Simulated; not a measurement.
# Sb8La4Zn4, r2SCAN: a self-consistent calculation at fixed positions

Program: an electronic-structure code (development build), plane waves with its own PAW datasets. The cell is a slab in vacuum. It was generated, and needn't be a real material.

## Input

Lengths are in Å, energies in eV and positions fractional. Keys for the starting density, mixing and convergence are left out.

```yaml
crystal:
  lattice:
    - [4.376966, 0.0, 0.0]
    - [0.19488, -23.259266, 0.0]
    - [0.0, 0.0, 19.70888399]
  atoms:
    - { symbol: Sb, position: [0.29921, 0.320401, 0.54647228] }
    - { symbol: Sb, position: [0.775105, 0.176131, 0.43719282] }
    - { symbol: Sb, position: [0.289706, 0.829031, 0.54994352] }
    - { symbol: Sb, position: [0.769292, 0.674342, 0.46097022] }
    - { symbol: Sb, position: [0.281, 0.991394, 0.43224107] }
    - { symbol: Sb, position: [0.77545, 0.50258, 0.54496711] }
    - { symbol: Sb, position: [0.224533, 0.506477, 0.46194391] }
    - { symbol: Sb, position: [0.737679, 0.004325, 0.56872241] }
    - { symbol: La, position: [0.227518, 0.11151, 0.55024031] }
    - { symbol: La, position: [0.725177, 0.374876, 0.44028394] }
    - { symbol: La, position: [0.245132, 0.618995, 0.56076033] }
    - { symbol: La, position: [0.78512, 0.886583, 0.447513] }
    - { symbol: Zn, position: [0.269814, 0.244941, 0.43127759] }
    - { symbol: Zn, position: [0.73743, 0.245426, 0.55328211] }
    - { symbol: Zn, position: [0.23287, 0.744583, 0.45453457] }
    - { symbol: Zn, position: [0.780768, 0.74982, 0.55171826] }
kpoints:
  mp_grid: { grid: [4, 1, 1], shift: [0.5, 0.0, 0.0] }
magnetization:
  spin_polarized: false
scf:
  occupations: { method: fermi_dirac }
  lower_state_search: "off"
hamiltonian:
  pseudopotentials: { kind: paw }
  xc: r2scan
efield:
  axis: 3
  dipole_correction: true
basis:
  ecutwfc: 500
```

## Result

- Free energy: -90354.7462 eV per cell, -5647.1716 eV per atom (its zero depends on the PAW datasets)
- Energy extrapolated to zero smearing: -90354.5429 eV per cell
- Valence electrons: 212
- k-points at the start of the run: 2
- Spin: not polarised

Electrons near each atom are the smooth valence density's integral over a sphere (radii in Å: Sb 1.40, La 1.40, Zn 1.40). The spheres may overlap, only waves up to 11 Å⁻¹ are summed, and the values aren't ionic charges.

| Atom | Electrons |
|---|---|
| Sb 1 | 13.14 |
| Sb 2 | 13.10 |
| Sb 3 | 13.11 |
| Sb 4 | 13.23 |
| Sb 5 | 12.99 |
| Sb 6 | 13.19 |
| Sb 7 | 13.18 |
| Sb 8 | 12.97 |
| La 9 | 8.08 |
| La 10 | 8.10 |
| La 11 | 8.16 |
| La 12 | 8.12 |
| Zn 13 | 11.08 |
| Zn 14 | 11.07 |
| Zn 15 | 11.14 |
| Zn 16 | 11.17 |

Long-wave Fourier components of the smooth valence density, as the integral over the cell of the density times exp(-iG·r), in electrons:

| h k l | d, Å | Re | Im |
|---|---|---|---|
| 0 1 0 | 23.259 | 1.82 | 0.56 |
| 0 0 1 | 19.709 | -196 | -0.44 |
| 0 1 1 | 15.037 | -3.94 | -2.93 |
| 0 1 -1 | 15.037 | 4.11 | -0.43 |
| 0 2 0 | 11.630 | -19.1 | -3.04 |
| 0 2 1 | 10.016 | 17.6 | 4.66 |
| 0 2 -1 | 10.016 | 19.2 | 0.82 |
| 0 0 2 | 9.854 | 154 | 0.39 |
| 0 1 2 | 9.074 | 1.21 | 6.62 |
| 0 1 -2 | 9.074 | -11.3 | 2.58 |
| 0 3 0 | 7.753 | 1.61 | 6.66 |
| 0 2 2 | 7.518 | -13.9 | -4.92 |
| 0 2 -2 | 7.518 | -18.5 | 1.04 |
| 0 3 1 | 7.215 | 2.36 | -4.80 |

This state isn't known to be the ground state.
